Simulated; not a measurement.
# O8Nb2Re2, PBE: a self-consistent calculation at fixed positions

Program: an electronic-structure code (development build), plane waves with its own PAW datasets. The cell is a known structure type with other elements put in, then strained and with its atoms displaced. It was generated, and needn't be a real material.

## Input

Lengths are in Å, energies in eV and positions fractional. Keys for the starting density, mixing and convergence are left out.

```yaml
crystal:
  lattice:
    - [4.97799, 2.888243, 0.165256]
    - [5.021011, -2.958837, 0.11379]
    - [0.03372, -0.042848, -4.658165]
  atoms:
    - { symbol: O, position: [0.125944, 0.120718, 0.225719] }
    - { symbol: O, position: [0.859885, 0.883032, 0.782815] }
    - { symbol: Nb, position: [0.242619, 0.265651, 0.520904] }
    - { symbol: Nb, position: [0.754862, 0.731352, 0.524327] }
    - { symbol: O, position: [0.394508, 0.918212, 0.709941] }
    - { symbol: O, position: [0.084559, 0.627132, 0.312385] }
    - { symbol: O, position: [0.614204, 0.081259, 0.289311] }
    - { symbol: O, position: [0.912289, 0.361079, 0.704314] }
    - { symbol: O, position: [0.43582, 0.398236, 0.767519] }
    - { symbol: O, position: [0.579687, 0.594086, 0.254769] }
    - { symbol: Re, position: [0.772992, 0.226741, 0.993649] }
    - { symbol: Re, position: [0.216706, 0.76433, 0.997895] }
kpoints:
  mp_grid: { grid: [4, 4, 4], shift: [0.0, 0.5, 0.0] }
magnetization:
  spin_polarized: false
scf:
  occupations: { method: fermi_dirac }
  lower_state_search: "off"
hamiltonian:
  pseudopotentials: { kind: paw }
  xc: pbe
basis:
  ecutwfc: 420
```

## Result

- Free energy: -35381.0758 eV per cell, -2948.4230 eV per atom (its zero depends on the PAW datasets)
- Energy extrapolated to zero smearing: -35380.9782 eV per cell
- Valence electrons: 104
- k-points at the start of the run: 32
- Spin: not polarised

Electrons near each atom are the smooth valence density's integral over a sphere (radii in Å: O 0.95, Nb 1.40, Re 1.40). The spheres may overlap, only waves up to 11 Å⁻¹ are summed, and the values aren't ionic charges.

| Atom | Electrons |
|---|---|
| O 1 | 5.77 |
| O 2 | 5.93 |
| Nb 3 | 12.26 |
| Nb 4 | 12.51 |
| O 5 | 5.78 |
| O 6 | 5.79 |
| O 7 | 5.71 |
| O 8 | 5.87 |
| O 9 | 5.78 |
| O 10 | 5.70 |
| Re 11 | 13.99 |
| Re 12 | 13.71 |

Long-wave Fourier components of the smooth valence density, as its integral over the cell times exp(-iG·r), in electrons:

| h k l | d, Å | Re | Im |
|---|---|---|---|
| 0 1 0 | 5.079 | 2.05 | -0.47 |
| 1 0 0 | 5.015 | 3.31 | 1.25 |
| 1 1 0 | 5.000 | 2.72 | 0.91 |
| 0 0 1 | 4.657 | -0.18 | 3.26 |
| 1 0 -1 | 3.458 | 4.46 | 0.64 |
| 1 1 -1 | 3.444 | 35.1 | 3.36 |
| 0 1 1 | 3.442 | 6.31 | -0.23 |
| 0 1 -1 | 3.423 | 3.60 | -0.57 |
| 1 1 1 | 3.373 | 34.3 | 0.14 |
| 1 0 1 | 3.369 | 0.62 | -0.15 |
| 1 -1 0 | 2.923 | -1.86 | 0.25 |
| 1 2 0 | 2.914 | -5.74 | -0.45 |
| 2 1 0 | 2.878 | -2.71 | 0.18 |
| 0 2 0 | 2.539 | -17.1 | -0.83 |

This state isn't known to be the ground state.
